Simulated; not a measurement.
# FeF6Rb2K, r2SCAN: a self-consistent calculation at fixed positions

Program: an electronic-structure code (development build), plane waves with its own PAW datasets. The cell is strained, with displaced atoms. It was generated, and needn't be a real material.

## Input

Lengths are in Å, energies in eV and positions fractional. Keys for the starting density, mixing and convergence are left out.

```yaml
crystal:
  lattice:
    - [-0.162682, 4.551945, 4.383672]
    - [4.387568, -0.044907, 4.265897]
    - [4.534397, 4.581, -0.191736]
  atoms:
    - { symbol: Fe, position: [0.964262, 0.017366, 0.982084] }
    - { symbol: F, position: [0.793948, 0.213885, 0.204944] }
    - { symbol: F, position: [0.22117, 0.796637, 0.225871] }
    - { symbol: F, position: [0.208744, 0.749107, 0.814875] }
    - { symbol: F, position: [0.795729, 0.198466, 0.810727] }
    - { symbol: F, position: [0.215637, 0.199154, 0.784707] }
    - { symbol: F, position: [0.777856, 0.784447, 0.237446] }
    - { symbol: Rb, position: [0.257696, 0.234414, 0.26126] }
    - { symbol: Rb, position: [0.743244, 0.772625, 0.721345] }
    - { symbol: K, position: [0.479642, 0.52178, 0.488567] }
kpoints:
  mp_grid: { grid: [4, 4, 4], shift: [0.0, 0.0, 0.0] }
magnetization:
  spin_polarized: false
scf:
  occupations: { method: tetrahedron }
  lower_state_search: "off"
hamiltonian:
  pseudopotentials: { kind: paw }
  xc: r2scan
basis:
  ecutwfc: 500
```

## Result

- Free energy: -17450.4663 eV per cell, -1745.0466 eV per atom (its zero depends on the PAW datasets)
- Valence electrons: 85
- k-points at the start of the run: 36
- Spin: not polarised

Electrons near each atom are the smooth valence density's integral over a sphere (radii in Å: Fe 1.40, F 0.96, Rb 1.40, K 1.40). The spheres may overlap, only waves up to 11 Å⁻¹ are summed, and the values aren't ionic charges.

| Atom | Electrons |
|---|---|
| Fe 1 | 17.33 |
| F 2 | 6.72 |
| F 3 | 6.70 |
| F 4 | 6.70 |
| F 5 | 6.92 |
| F 6 | 6.71 |
| F 7 | 6.73 |
| Rb 8 | 7.44 |
| Rb 9 | 7.44 |
| K 10 | 7.90 |

Long-wave Fourier components of the smooth valence density, as its integral over the cell times exp(-iG·r), in electrons:

| h k l | d, Å | Re | Im |
|---|---|---|---|
| 0 0 1 | 5.357 | 14.9 | -0.03 |
| 1 0 0 | 5.311 | 15.0 | 1.81 |
| 0 1 0 | 5.124 | 17.1 | 0.01 |
| 1 1 1 | 5.056 | 16.0 | 2.22 |
| 1 0 1 | 4.588 | 21.7 | 5.42 |
| 0 1 1 | 4.534 | 21.7 | -2.93 |
| 1 1 0 | 4.412 | 21.6 | 1.80 |
| 1 0 -1 | 3.277 | 17.5 | 0.30 |
| 1 -1 0 | 3.232 | 16.2 | 7.03 |
| 1 1 2 | 3.218 | 16.6 | 7.48 |
| 0 1 -1 | 3.207 | 16.3 | -4.85 |
| 2 1 1 | 3.154 | 15.6 | 8.57 |
| 1 2 1 | 3.058 | 16.0 | -2.75 |
| 0 1 2 | 2.785 | 1.86 | 0.81 |

This state isn't known to be the ground state.
